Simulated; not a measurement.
# S11Pd2Mn4, a composed functional: a self-consistent calculation at fixed positions

Program: an electronic-structure code (development build), plane waves with its own PAW datasets. The cell is a crystal's, with a point defect. It was generated, and needn't be a real material.

## Input

Lengths are in Å, energies in eV and positions fractional. Keys for the starting density, mixing and convergence are left out.

```yaml
crystal:
  lattice:
    - [-0.014815, 6.628131, 0.221969]
    - [5.758999, -1.670375, 0.023501]
    - [-1.652483, -1.958278, -8.823693]
  atoms:
    - { symbol: S, position: [0.888474, 0.791478, 0.762518] }
    - { symbol: S, position: [0.600806, 0.177388, 0.21882] }
    - { symbol: S, position: [0.13543, 0.254961, 0.263919] }
    - { symbol: Pd, position: [0.999275, 0.00193, 0.003675] }
    - { symbol: Pd, position: [0.496155, 0.011084, 0.988518] }
    - { symbol: S, position: [0.455573, 0.711593, 0.116945] }
    - { symbol: S, position: [0.931324, 0.705319, 0.120121] }
    - { symbol: S, position: [0.059961, 0.316649, 0.897493] }
    - { symbol: S, position: [0.534428, 0.314102, 0.862427] }
    - { symbol: Mn, position: [0.306991, 0.918885, 0.281022] }
    - { symbol: Mn, position: [0.818397, 0.916921, 0.285426] }
    - { symbol: Mn, position: [0.196625, 0.12116, 0.729523] }
    - { symbol: Mn, position: [0.710949, 0.062011, 0.706689] }
    - { symbol: S, position: [0.941085, 0.215284, 0.541444] }
    - { symbol: S, position: [0.441897, 0.230298, 0.538181] }
    - { symbol: S, position: [0.555971, 0.777476, 0.466929] }
    - { symbol: S, position: [0.069305, 0.784881, 0.474898] }
kpoints:
  mp_grid: { grid: [3, 3, 2], shift: [0.5, 0.5, 0.5] }
magnetization:
  spin_polarized: false
scf:
  occupations: { method: cold, width: 0.1554 }
  lower_state_search: "off"
hamiltonian:
  pseudopotentials: { kind: paw }
  xc: { exchange: pbe, correlation: lyp }
basis:
  ecutwfc: 420
```

## Result

- Free energy: -39471.2245 eV per cell, -2321.8367 eV per atom (its zero depends on the PAW datasets)
- Energy extrapolated to zero smearing: -39471.2103 eV per cell
- Valence electrons: 162
- k-points at the start of the run: 9
- Spin: not polarised

Electrons near each atom are the smooth valence density's integral over a sphere (radii in Å: S 1.32, Pd 1.40, Mn 1.40). The spheres may overlap, only waves up to 11 Å⁻¹ are summed, and the values aren't ionic charges.

| Atom | Electrons |
|---|---|
| S 1 | 5.35 |
| S 2 | 5.53 |
| S 3 | 5.13 |
| Pd 4 | 17.74 |
| Pd 5 | 17.70 |
| S 6 | 5.37 |
| S 7 | 5.47 |
| S 8 | 5.40 |
| S 9 | 5.41 |
| Mn 10 | 14.47 |
| Mn 11 | 14.57 |
| Mn 12 | 14.65 |
| Mn 13 | 14.45 |
| S 14 | 5.16 |
| S 15 | 5.05 |
| S 16 | 5.12 |
| S 17 | 5.07 |

Long-wave Fourier components of the smooth valence density, as its integral over the cell times exp(-iG·r), in electrons:

| h k l | d, Å | Re | Im |
|---|---|---|---|
| 0 0 1 | 8.729 | 18.0 | -3.77 |
| 1 0 0 | 6.090 | 4.50 | 1.63 |
| 1 0 -1 | 5.859 | 3.24 | -4.00 |
| 0 1 0 | 5.640 | 76.5 | -6.33 |
| 0 1 -1 | 5.238 | -14.4 | 0.73 |
| 1 -1 0 | 5.018 | 8.85 | 1.14 |
| 1 -1 -1 | 4.473 | 0.93 | -9.33 |
| 1 0 1 | 4.426 | -3.22 | 1.08 |
| 0 0 2 | 4.365 | -12.3 | 0.48 |
| 0 1 1 | 4.357 | 41.1 | -2.94 |
| 1 -1 1 | 4.238 | -0.84 | 2.71 |
| 1 0 -2 | 4.169 | -8.01 | -1.20 |
| 0 1 -2 | 3.843 | -6.74 | 3.35 |
| 1 1 -1 | 3.749 | 2.30 | 3.11 |

This state isn't known to be the ground state.
